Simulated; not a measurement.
# S7Rb2Y4Cu2, a composed functional: a self-consistent calculation at fixed positions

Program: an electronic-structure code (development build), plane waves with its own PAW datasets. The cell is a crystal's, with a point defect. It was generated, and needn't be a real material.

## Input

Lengths are in Å, energies in eV and positions fractional. Keys for the starting density, mixing and convergence are left out.

```yaml
crystal:
  lattice:
    - [3.998665, -0.003066, 0.001392]
    - [2.00458, -6.830638, 0.003533]
    - [-0.00477, 0.005677, -13.678878]
  atoms:
    - { symbol: S, position: [0.04526, 0.012831, 0.003724] }
    - { symbol: S, position: [0.968402, 0.989786, 0.504917] }
    - { symbol: Rb, position: [0.068993, 0.794231, 0.744764] }
    - { symbol: Rb, position: [0.92626, 0.186981, 0.259421] }
    - { symbol: "Y", position: [0.354378, 0.284138, 0.944685] }
    - { symbol: "Y", position: [0.676211, 0.746378, 0.435738] }
    - { symbol: "Y", position: [0.585748, 0.73723, 0.062175] }
    - { symbol: "Y", position: [0.359865, 0.288693, 0.559165] }
    - { symbol: S, position: [0.323492, 0.448922, 0.390791] }
    - { symbol: S, position: [0.76796, 0.526884, 0.621701] }
    - { symbol: S, position: [0.206453, 0.454018, 0.134111] }
    - { symbol: S, position: [0.399161, 0.181997, 0.740319] }
    - { symbol: S, position: [0.596672, 0.842597, 0.253655] }
    - { symbol: Cu, position: [0.827108, 0.360605, 0.744958] }
    - { symbol: Cu, position: [0.136101, 0.667535, 0.262727] }
kpoints:
  mp_grid: { grid: [5, 3, 2], shift: [0.5, 0.5, 0.0] }
magnetization:
  spin_polarized: false
scf:
  occupations: { method: fermi_dirac }
  lower_state_search: "off"
hamiltonian:
  pseudopotentials: { kind: paw }
  xc:
    exchange: { pbe: { weight: 1.0, kappa: 0.919, mu: 0.2246 } }
    correlation: lyp
basis:
  ecutwfc: 420
```

## Result

- Free energy: -41566.8742 eV per cell, -2771.1249 eV per atom (its zero depends on the PAW datasets)
- Energy extrapolated to zero smearing: -41566.8348 eV per cell
- Valence electrons: 142
- k-points at the start of the run: 16
- Spin: not polarised

Electrons near each atom are the smooth valence density's integral over a sphere (radii in Å: S 1.32, Rb 1.40, Y 1.40, Cu 1.40). The spheres may overlap, only waves up to 11 Å⁻¹ are summed, and the values aren't ionic charges.

| Atom | Electrons |
|---|---|
| S 1 | 5.40 |
| S 2 | 5.41 |
| Rb 3 | 7.48 |
| Rb 4 | 7.52 |
| Y 5 | 8.71 |
| Y 6 | 8.86 |
| Y 7 | 8.76 |
| Y 8 | 8.92 |
| S 9 | 5.48 |
| S 10 | 5.68 |
| S 11 | 5.40 |
| S 12 | 5.49 |
| S 13 | 5.58 |
| Cu 14 | 18.89 |
| Cu 15 | 18.86 |

Long-wave Fourier components of the smooth valence density, as its integral over the cell times exp(-iG·r), in electrons:

| h k l | d, Å | Re | Im |
|---|---|---|---|
| 0 0 1 | 13.679 | -8.04 | -4.61 |
| 0 0 2 | 6.839 | -23.3 | -4.26 |
| 0 1 0 | 6.829 | -20.3 | -0.30 |
| 0 1 -1 | 6.112 | -29.8 | 0.28 |
| 0 1 1 | 6.108 | 38.5 | -3.60 |
| 0 1 -2 | 4.835 | 17.9 | -6.08 |
| 0 1 2 | 4.830 | 13.4 | 1.76 |
| 0 0 3 | 4.560 | 10.4 | -4.07 |
| 1 1 0 | 3.839 | 0.00 | 5.42 |
| 1 0 0 | 3.836 | 11.9 | -2.27 |
| 0 1 -3 | 3.793 | -2.38 | -2.64 |
| 0 1 3 | 3.791 | -3.96 | 5.42 |
| 1 1 -1 | 3.697 | -18.4 | -5.68 |
| 1 1 1 | 3.696 | 19.6 | -2.77 |

This state isn't known to be the ground state.
